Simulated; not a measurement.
# Si2O4Ga2, PBE: a self-consistent calculation at fixed positions

Program: an electronic-structure code (development build), plane waves with its own PAW datasets. The cell is a known structure type with other elements put in, at an estimated volume. It was generated, and needn't be a real material.

## Input

Lengths are in Å, energies in eV and positions fractional. Keys for the starting density, mixing and convergence are left out.

```yaml
crystal:
  lattice:
    - [1.541063, 2.669198, 0.0]
    - [-1.541063, 2.669198, 0.0]
    - [0.0, 0.0, 11.711161]
  atoms:
    - { symbol: Si, position: [0.3333, 0.3334, 0.25] }
    - { symbol: Si, position: [0.6666, 0.6667, 0.75] }
    - { symbol: O, position: [0.3333, 0.3334, 0.0882] }
    - { symbol: O, position: [0.6666, 0.6667, 0.5882] }
    - { symbol: O, position: [0.3333, 0.3334, 0.4118] }
    - { symbol: O, position: [0.6667, 0.6667, 0.9118] }
    - { symbol: Ga, position: [0.0, 0.0, 0.0] }
    - { symbol: Ga, position: [0.0, 0.0, 0.5] }
kpoints:
  mp_grid: { grid: [7, 7, 2], shift: [0.0, 0.0, 0.0] }
magnetization:
  spin_polarized: false
scf:
  occupations: { method: fermi_dirac }
  lower_state_search: "off"
hamiltonian:
  pseudopotentials: { kind: paw }
  xc: pbe
basis:
  ecutwfc: 420
```

## Result

- Free energy: -11107.3574 eV per cell, -1388.4197 eV per atom (its zero depends on the PAW datasets)
- Energy extrapolated to zero smearing: -11107.3248 eV per cell
- Valence electrons: 58
- k-points at the start of the run: 50
- Spin: not polarised

Electrons near each atom are the smooth valence density's integral over a sphere (radii in Å: Si 1.40, O 0.95, Ga 1.40). The spheres may overlap, only waves up to 11 Å⁻¹ are summed, and the values aren't ionic charges.

| Atom | Electrons |
|---|---|
| Si 1 | 3.49 |
| Si 2 | 3.49 |
| O 3 | 5.75 |
| O 4 | 5.75 |
| O 5 | 5.75 |
| O 6 | 5.75 |
| Ga 7 | 12.52 |
| Ga 8 | 12.52 |

Long-wave Fourier components of the smooth valence density, as its integral over the cell times exp(-iG·r), in electrons:

| h k l | d, Å | Re | Im |
|---|---|---|---|
| 0 0 2 | 5.856 | 27.1 | 0.00 |
| 0 0 4 | 2.928 | 9.42 | 0.00 |
| 0 1 0 | 2.669 | 8.06 | 0.00 |
| 1 0 0 | 2.669 | 8.06 | 0.00 |
| 1 1 0 | 2.669 | 8.06 | 0.00 |
| 0 1 1 | 2.603 | -8.20 | 0.00 |
| 0 1 -1 | 2.603 | 8.20 | 0.00 |
| 1 0 1 | 2.603 | -8.20 | 0.00 |
| 1 0 -1 | 2.603 | 8.20 | 0.00 |
| 1 1 1 | 2.603 | 8.20 | 0.00 |
| 1 1 -1 | 2.603 | -8.20 | 0.00 |
| 0 1 2 | 2.429 | 12.9 | 0.00 |
| 0 1 -2 | 2.429 | 12.9 | 0.00 |
| 1 0 2 | 2.429 | 12.9 | 0.00 |

This state isn't known to be the ground state.
